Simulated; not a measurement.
# SrO3Ge, PBE with spin-orbit coupling: a self-consistent calculation at fixed positions

Program: an electronic-structure code (development build), plane waves with its own PAW datasets. The cell is a crystal's, with a point defect. It was generated, and needn't be a real material.

## Input

Lengths are in Å, energies in eV and positions fractional. Keys for the starting density, mixing and convergence are left out.

```yaml
crystal:
  lattice:
    - [3.819519, -0.110356, 0.059145]
    - [-0.110356, 3.817759, 0.026875]
    - [0.059145, 0.026875, 3.671446]
  atoms:
    - { symbol: Sr, position: [0.014184, 0.004912, 0.980391] }
    - { symbol: O, position: [0.521295, 0.502313, 0.518208] }
    - { symbol: Ge, position: [0.947476, 0.517241, 0.515135] }
    - { symbol: O, position: [0.506792, 0.980802, 0.535831] }
    - { symbol: O, position: [0.454778, 0.538996, 0.014555] }
kpoints:
  mp_grid: { grid: [5, 5, 5], shift: [0.0, 0.0, 0.0] }
magnetization:
  noncollinear: true
  spin_orbit: true
scf:
  occupations: { method: cold, width: 0.0207 }
hamiltonian:
  pseudopotentials: { kind: paw_fr }
  xc: pbe
basis:
  ecutwfc: 420
```

## Result

- Free energy: -9532.2806 eV per cell, -1906.4561 eV per atom (its zero depends on the PAW datasets)
- Energy extrapolated to zero smearing: -9532.2805 eV per cell
- Valence electrons: 42
- k-points at the start of the run: 63
- Spin: spinor wavefunctions, with every site's spin moment under 0.01 μB

Electrons near each atom are the smooth valence density's integral over a sphere (radii in Å: Sr 1.40, O 0.95, Ge 1.40). The spheres may overlap, only waves up to 11 Å⁻¹ are summed, and the values aren't ionic charges.

| Atom | Electrons |
|---|---|
| Sr 1 | 8.47 |
| O 2 | 5.77 |
| Ge 3 | 14.10 |
| O 4 | 5.53 |
| O 5 | 5.53 |

Long-wave Fourier components of the smooth valence density, as the integral over the cell of the density times exp(-iG·r), in electrons:

| h k l | d, Å | Re | Im |
|---|---|---|---|
| 1 0 0 | 3.813 | 1.50 | 2.35 |
| 0 1 0 | 3.813 | -9.48 | 2.85 |
| 0 0 1 | 3.670 | -9.48 | 2.91 |
| 1 -1 0 | 2.778 | -0.64 | -1.82 |
| 1 0 1 | 2.688 | -1.01 | -4.76 |
| 0 1 1 | 2.665 | 8.85 | -0.18 |
| 0 1 -1 | 2.623 | 8.90 | -1.04 |
| 1 1 0 | 2.621 | -1.02 | -3.04 |
| 1 0 -1 | 2.603 | -0.26 | -5.30 |
| 1 -1 1 | 2.228 | 13.4 | 3.80 |
| 1 -1 -1 | 2.202 | 12.4 | 5.71 |
| 1 1 1 | 2.167 | 13.9 | 1.15 |
| 1 1 -1 | 2.100 | 12.7 | 3.21 |
| 2 0 0 | 1.907 | 15.3 | 4.38 |

This state isn't known to be the ground state.
